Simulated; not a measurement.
# Pt4Al4Ca4, PBE: a self-consistent calculation at fixed positions

Program: an electronic-structure code (development build), plane waves with its own PAW datasets. The cell is strained, with displaced atoms. It was generated, and needn't be a real material.

## Input

Lengths are in Å, energies in eV and positions fractional. Keys for the starting density, mixing and convergence are left out.

```yaml
crystal:
  lattice:
    - [7.392131, -0.091034, -0.018411]
    - [-0.054499, 4.350724, 0.017547]
    - [-0.019943, 0.031748, 7.821595]
  atoms:
    - { symbol: Pt, position: [0.843588, 0.30628, 0.39335] }
    - { symbol: Pt, position: [0.685733, 0.705045, 0.910994] }
    - { symbol: Pt, position: [0.242175, 0.25516, 0.105229] }
    - { symbol: Pt, position: [0.246349, 0.789247, 0.644731] }
    - { symbol: Al, position: [0.14487, 0.267124, 0.457038] }
    - { symbol: Al, position: [0.386597, 0.82928, 0.918377] }
    - { symbol: Al, position: [0.694807, 0.314238, 0.062252] }
    - { symbol: Al, position: [0.809246, 0.831169, 0.604487] }
    - { symbol: Ca, position: [0.485034, 0.743495, 0.337914] }
    - { symbol: Ca, position: [0.007548, 0.161003, 0.803229] }
    - { symbol: Ca, position: [0.973669, 0.741316, 0.165184] }
    - { symbol: Ca, position: [0.502392, 0.371675, 0.698425] }
kpoints:
  mp_grid: { grid: [3, 4, 3], shift: [0.5, 0.5, 0.5] }
magnetization:
  spin_polarized: false
scf:
  occupations: { method: fermi_dirac }
  lower_state_search: "off"
hamiltonian:
  pseudopotentials: { kind: paw }
  xc: pbe
basis:
  ecutwfc: 420
```

## Result

- Free energy: -59515.7897 eV per cell, -4959.6491 eV per atom (its zero depends on the PAW datasets)
- Energy extrapolated to zero smearing: -59515.6946 eV per cell
- Valence electrons: 124
- k-points at the start of the run: 18
- Spin: not polarised

Electrons near each atom are the smooth valence density's integral over a sphere (radii in Å: Pt 1.40, Al 1.40, Ca 1.40). The spheres may overlap, only waves up to 11 Å⁻¹ are summed, and the values aren't ionic charges.

| Atom | Electrons |
|---|---|
| Pt 1 | 17.06 |
| Pt 2 | 17.43 |
| Pt 3 | 16.90 |
| Pt 4 | 17.11 |
| Al 5 | 2.29 |
| Al 6 | 2.52 |
| Al 7 | 2.71 |
| Al 8 | 2.08 |
| Ca 9 | 8.42 |
| Ca 10 | 8.66 |
| Ca 11 | 8.60 |
| Ca 12 | 8.75 |

Long-wave Fourier components of the smooth valence density, as its integral over the cell times exp(-iG·r), in electrons:

| h k l | d, Å | Re | Im |
|---|---|---|---|
| 0 0 1 | 7.821 | 4.05 | 4.13 |
| 1 0 0 | 7.390 | 3.54 | -2.76 |
| 1 0 -1 | 5.385 | -5.17 | 9.88 |
| 1 0 1 | 5.359 | 2.28 | -8.39 |
| 0 1 0 | 4.350 | -7.12 | 2.68 |
| 0 0 2 | 3.911 | -5.74 | -1.06 |
| 0 1 1 | 3.814 | -12.2 | 5.84 |
| 1 -1 0 | 3.790 | 9.50 | 3.29 |
| 0 1 -1 | 3.788 | 13.0 | -1.95 |
| 1 1 0 | 3.709 | 4.29 | -23.8 |
| 2 0 0 | 3.695 | -15.4 | 3.36 |
| 1 0 -2 | 3.464 | 39.5 | 9.34 |
| 1 0 2 | 3.450 | -40.6 | 4.87 |
| 1 -1 -1 | 3.423 | 31.0 | -6.70 |

This state isn't known to be the ground state.
